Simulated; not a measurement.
# H4Rb4, PBE: a self-consistent calculation at fixed positions

Program: an electronic-structure code (development build), plane waves with its own PAW datasets. The cell is a crystal's, with a point defect. It was generated, and needn't be a real material.

## Input

Lengths are in Å, energies in eV and positions fractional. Keys for the starting density, mixing and convergence are left out.

```yaml
crystal:
  lattice:
    - [-3.080387, -0.000603, 3.057986]
    - [3.045249, -6.16514, 3.024054]
    - [3.02251, 6.141195, 2.998903]
  atoms:
    - { symbol: H, position: [0.03605, 0.007984, 0.008741] }
    - { symbol: Rb, position: [0.025052, 0.501912, 0.483145] }
    - { symbol: Rb, position: [0.474731, 0.99067, 0.493452] }
    - { symbol: Rb, position: [0.511383, 0.487992, 0.99732] }
    - { symbol: H, position: [0.029291, 0.251259, 0.752011] }
    - { symbol: H, position: [0.025008, 0.752913, 0.252902] }
    - { symbol: H, position: [0.530972, 0.255012, 0.250064] }
    - { symbol: Rb, position: [0.480399, 0.758049, 0.738645] }
kpoints:
  mp_grid: { grid: [4, 3, 3], shift: [0.0, 0.0, 0.0] }
magnetization:
  spin_polarized: false
scf:
  occupations: { method: fermi_dirac }
hamiltonian:
  pseudopotentials: { kind: paw }
  xc: pbe
total_charge: -2
basis:
  ecutwfc: 420
```

## Result

- Free energy: -13120.4598 eV per cell, -1640.0575 eV per atom (its zero depends on the PAW datasets)
- Energy extrapolated to zero smearing: -13120.3760 eV per cell
- Valence electrons: 42
- k-points at the start of the run: 19
- Spin: not polarised

Electrons near each atom are the smooth valence density's integral over a sphere (radii in Å: H 0.66, Rb 1.40). The spheres may overlap, only waves up to 11 Å⁻¹ are summed, and the values aren't ionic charges.

| Atom | Electrons |
|---|---|
| H 1 | 0.56 |
| Rb 2 | 7.58 |
| Rb 3 | 7.54 |
| Rb 4 | 7.52 |
| H 5 | 0.59 |
| H 6 | 0.59 |
| H 7 | 0.58 |
| Rb 8 | 7.61 |

Long-wave Fourier components of the smooth valence density, as its integral over the cell times exp(-iG·r), in electrons:

| h k l | d, Å | Re | Im |
|---|---|---|---|
| 0 1 0 | 7.040 | -6.09 | 6.36 |
| 0 0 1 | 7.003 | -6.94 | 5.41 |
| 0 1 -1 | 6.153 | 0.00 | -2.29 |
| 1 0 0 | 4.340 | -9.58 | -2.52 |
| 0 1 1 | 4.275 | -9.54 | -0.85 |
| 0 2 -1 | 3.706 | -3.26 | 4.95 |
| 1 -1 0 | 3.704 | -5.09 | 3.30 |
| 1 0 -1 | 3.700 | -4.44 | 6.30 |
| 0 1 -2 | 3.690 | -4.91 | -3.13 |
| 1 1 0 | 3.685 | -3.34 | -4.54 |
| 1 0 1 | 3.679 | -3.01 | -2.66 |
| 1 1 -1 | 3.547 | 7.94 | -0.23 |
| 1 -1 1 | 3.546 | 8.23 | -1.11 |
| 0 2 0 | 3.520 | 8.02 | 1.74 |

This state isn't known to be the ground state.
